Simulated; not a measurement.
# F5Bi, a composed functional: a self-consistent calculation at fixed positions

Program: an electronic-structure code (development build), plane waves with its own PAW datasets. The cell matches entry 1537392 of the Crystallography Open Database, at 1.036 times its volume per atom.

## Input

Lengths are in Å, energies in eV and positions fractional. Keys for the starting density, mixing and convergence are left out.

```yaml
crystal:
  lattice:
    - [0.0, 0.0, 4.279119]
    - [3.329496, -3.329496, 2.139559]
    - [3.329496, 3.329496, -2.139559]
  atoms:
    - { symbol: F, position: [0.109, 0.158, 0.376] }
    - { symbol: F, position: [0.267, 0.624, 0.158] }
    - { symbol: F, position: [0.891, 0.842, 0.624] }
    - { symbol: F, position: [0.733, 0.376, 0.842] }
    - { symbol: Bi, position: [0.0, 0.0, 0.0] }
    - { symbol: F, position: [0.5, 0.0, 0.0] }
kpoints:
  mp_grid: { grid: [3, 2, 2], shift: [0, 0, 0] }
magnetization:
  spin_polarized: false
scf:
  occupations: { method: fermi_dirac }
hamiltonian:
  pseudopotentials: { kind: paw }
  xc: { exchange: pbe, correlation: pbe, exx: { coeff: 0.411 } }
basis:
  ecutwfc: 420
```

## Result

The hybrid ran on the mesh above. Its free energy and density were then corrected to a 5×4×4 mesh, by adding the change that a PBE run showed between the two meshes.

- Free energy: -16434.8964 eV per cell, -2739.1494 eV per atom (its zero depends on the PAW datasets)
- Valence electrons: 50
- k-points at the start of the run: 8
- Spin: not polarised

Electrons near each atom are the smooth valence density's integral over a sphere (radii in Å: F 0.96, Bi 1.40). The spheres may overlap, only waves up to 11 Å⁻¹ are summed, and the values aren't ionic charges.

| Atom | Electrons |
|---|---|
| F 1 | 6.75 |
| F 2 | 6.75 |
| F 3 | 6.75 |
| F 4 | 6.75 |
| Bi 5 | 13.38 |
| F 6 | 6.78 |

Long-wave Fourier components of the smooth valence density, as its integral over the cell times exp(-iG·r), in electrons:

| h k l | d, Å | Re | Im |
|---|---|---|---|
| 0 1 0 | 4.709 | 14.9 | 0.00 |
| 0 0 1 | 4.709 | 14.9 | 0.00 |
| 1 0 -1 | 3.600 | 11.0 | 0.00 |
| 1 1 0 | 3.600 | 11.0 | 0.00 |
| 1 0 0 | 3.600 | 11.0 | 0.00 |
| 1 1 -1 | 3.600 | 11.0 | 0.00 |
| 0 1 1 | 3.329 | 5.20 | 0.00 |
| 0 1 -1 | 3.329 | 5.20 | 0.00 |
| 1 0 1 | 2.444 | -16.8 | 0.00 |
| 1 1 1 | 2.444 | 4.36 | 0.00 |
| 1 1 -2 | 2.444 | -16.8 | 0.00 |
| 1 2 0 | 2.444 | -16.8 | 0.00 |
| 1 2 -1 | 2.444 | 4.36 | 0.00 |
| 1 -1 0 | 2.444 | 4.36 | 0.00 |

This state isn't known to be the ground state.
